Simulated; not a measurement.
# PdRb2I6, PBE: a self-consistent calculation at fixed positions

Program: an electronic-structure code (development build), plane waves with its own PAW datasets. The cell is a known structure type with other elements put in, then strained and with its atoms displaced. It was generated, and needn't be a real material.

## Input

Lengths are in Å, energies in eV and positions fractional. Keys for the starting density, mixing and convergence are left out.

```yaml
crystal:
  lattice:
    - [-4.388644, 4.446826, 4.588789]
    - [4.509113, -4.468085, 4.726637]
    - [4.526522, 4.605963, -4.609466]
  atoms:
    - { symbol: Pd, position: [0.024914, 0.020633, 0.032012] }
    - { symbol: Rb, position: [0.749936, 0.243474, 0.48298] }
    - { symbol: Rb, position: [0.267273, 0.757463, 0.483524] }
    - { symbol: I, position: [0.793003, 0.802446, 0.587386] }
    - { symbol: I, position: [0.795582, 0.221318, 0.997963] }
    - { symbol: I, position: [0.21026, 0.217814, 0.432314] }
    - { symbol: I, position: [0.221982, 0.820795, 0.035438] }
    - { symbol: I, position: [0.632645, 0.651358, 0.953637] }
    - { symbol: I, position: [0.344427, 0.391894, 0.018222] }
kpoints:
  mp_grid: { grid: [3, 3, 3], shift: [0.5, 0.0, 0.0] }
magnetization:
  spin_polarized: false
scf:
  occupations: { method: fermi_dirac }
  lower_state_search: "off"
hamiltonian:
  pseudopotentials: { kind: paw }
  xc: pbe
basis:
  ecutwfc: 420
```

## Result

- Free energy: -58591.4444 eV per cell, -6510.1605 eV per atom (its zero depends on the PAW datasets)
- Energy extrapolated to zero smearing: -58591.4385 eV per cell
- Valence electrons: 138
- k-points at the start of the run: 14
- Spin: not polarised

Electrons near each atom are the smooth valence density's integral over a sphere (radii in Å: Pd 1.40, Rb 1.40, I 1.40). The spheres may overlap, only waves up to 11 Å⁻¹ are summed, and the values aren't ionic charges.

| Atom | Electrons |
|---|---|
| Pd 1 | 17.24 |
| Rb 2 | 7.43 |
| Rb 3 | 7.43 |
| I 4 | 15.06 |
| I 5 | 15.08 |
| I 6 | 15.10 |
| I 7 | 15.15 |
| I 8 | 14.99 |
| I 9 | 14.99 |

Long-wave Fourier components of the smooth valence density, as its integral over the cell times exp(-iG·r), in electrons:

| h k l | d, Å | Re | Im |
|---|---|---|---|
| 0 1 0 | 6.569 | 13.5 | -1.03 |
| 0 1 -1 | 6.507 | 12.6 | 4.50 |
| 0 0 1 | 6.492 | 33.8 | -3.68 |
| 1 0 0 | 6.473 | 11.4 | -4.22 |
| 1 0 -1 | 6.400 | 20.6 | 1.67 |
| 1 -1 0 | 6.297 | 35.0 | 6.02 |
| 1 1 -1 | 4.657 | 46.9 | -0.38 |
| 1 -1 1 | 4.525 | 3.54 | 5.86 |
| 1 -1 -1 | 4.515 | 7.45 | -2.86 |
| 1 1 0 | 3.811 | 22.8 | -7.16 |
| 0 2 -1 | 3.783 | 21.3 | 2.02 |
| 0 1 1 | 3.775 | -13.8 | -3.81 |
| 1 0 1 | 3.759 | -18.3 | -6.84 |
| 1 1 -2 | 3.757 | 13.2 | 1.27 |

This state isn't known to be the ground state.
